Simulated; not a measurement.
# YOs2Si2, r2SCAN: a self-consistent calculation at fixed positions

Program: an electronic-structure code (development build), plane waves with its own PAW datasets. The cell matches entry 1538234 of the Crystallography Open Database, at 0.975 times its volume per atom.

## Input

Lengths are in Å, energies in eV and positions fractional. Keys for the starting density, mixing and convergence are left out.

```yaml
crystal:
  lattice:
    - [0.0, 4.100876, 0.0]
    - [4.100876, 0.0, 0.0]
    - [2.050438, 2.050438, -4.804949]
  atoms:
    - { symbol: "Y", position: [0.0, 0.0, 0.0] }
    - { symbol: Os, position: [0.75, 0.25, 0.5] }
    - { symbol: Os, position: [0.25, 0.75, 0.5] }
    - { symbol: Si, position: [0.375, 0.375, 0.25] }
    - { symbol: Si, position: [0.625, 0.625, 0.75] }
kpoints:
  mp_grid: { grid: [5, 5, 4], shift: [0.0, 0.0, 0.5] }
magnetization:
  spin_polarized: false
scf:
  occupations: { method: fermi_dirac }
  lower_state_search: "off"
hamiltonian:
  pseudopotentials: { kind: paw }
  xc: r2scan
basis:
  ecutwfc: 500
```

## Result

- Free energy: -27937.0368 eV per cell, -5587.4074 eV per atom (its zero depends on the PAW datasets)
- Energy extrapolated to zero smearing: -27936.9947 eV per cell
- Valence electrons: 51
- k-points at the start of the run: 30
- Spin: not polarised

Electrons near each atom are the smooth valence density's integral over a sphere (radii in Å: Y 1.40, Os 1.40, Si 1.40). The spheres may overlap, only waves up to 11 Å⁻¹ are summed, and the values aren't ionic charges.

| Atom | Electrons |
|---|---|
| Y 1 | 8.88 |
| Os 2 | 15.26 |
| Os 3 | 15.26 |
| Si 4 | 4.25 |
| Si 5 | 4.25 |

Long-wave Fourier components of the smooth valence density, as its integral over the cell times exp(-iG·r), in electrons:

| h k l | d, Å | Re | Im |
|---|---|---|---|
| 0 0 1 | 4.805 | -17.7 | 0.00 |
| 0 1 0 | 3.772 | 4.03 | 0.00 |
| 0 1 1 | 3.772 | 4.03 | 0.00 |
| 1 0 0 | 3.772 | 4.03 | 0.00 |
| 1 0 1 | 3.772 | 4.03 | 0.00 |
| 1 1 1 | 2.900 | -10.6 | 0.00 |
| 1 -1 0 | 2.900 | -10.6 | 0.00 |
| 0 1 2 | 2.524 | 5.02 | 0.00 |
| 0 1 -1 | 2.524 | 5.02 | 0.00 |
| 1 0 2 | 2.524 | 5.02 | 0.00 |
| 1 0 -1 | 2.524 | 5.02 | 0.00 |
| 1 1 0 | 2.483 | 18.5 | 0.00 |
| 1 1 2 | 2.483 | 18.6 | 0.00 |
| 1 -1 1 | 2.483 | 18.6 | 0.00 |

This state isn't known to be the ground state.
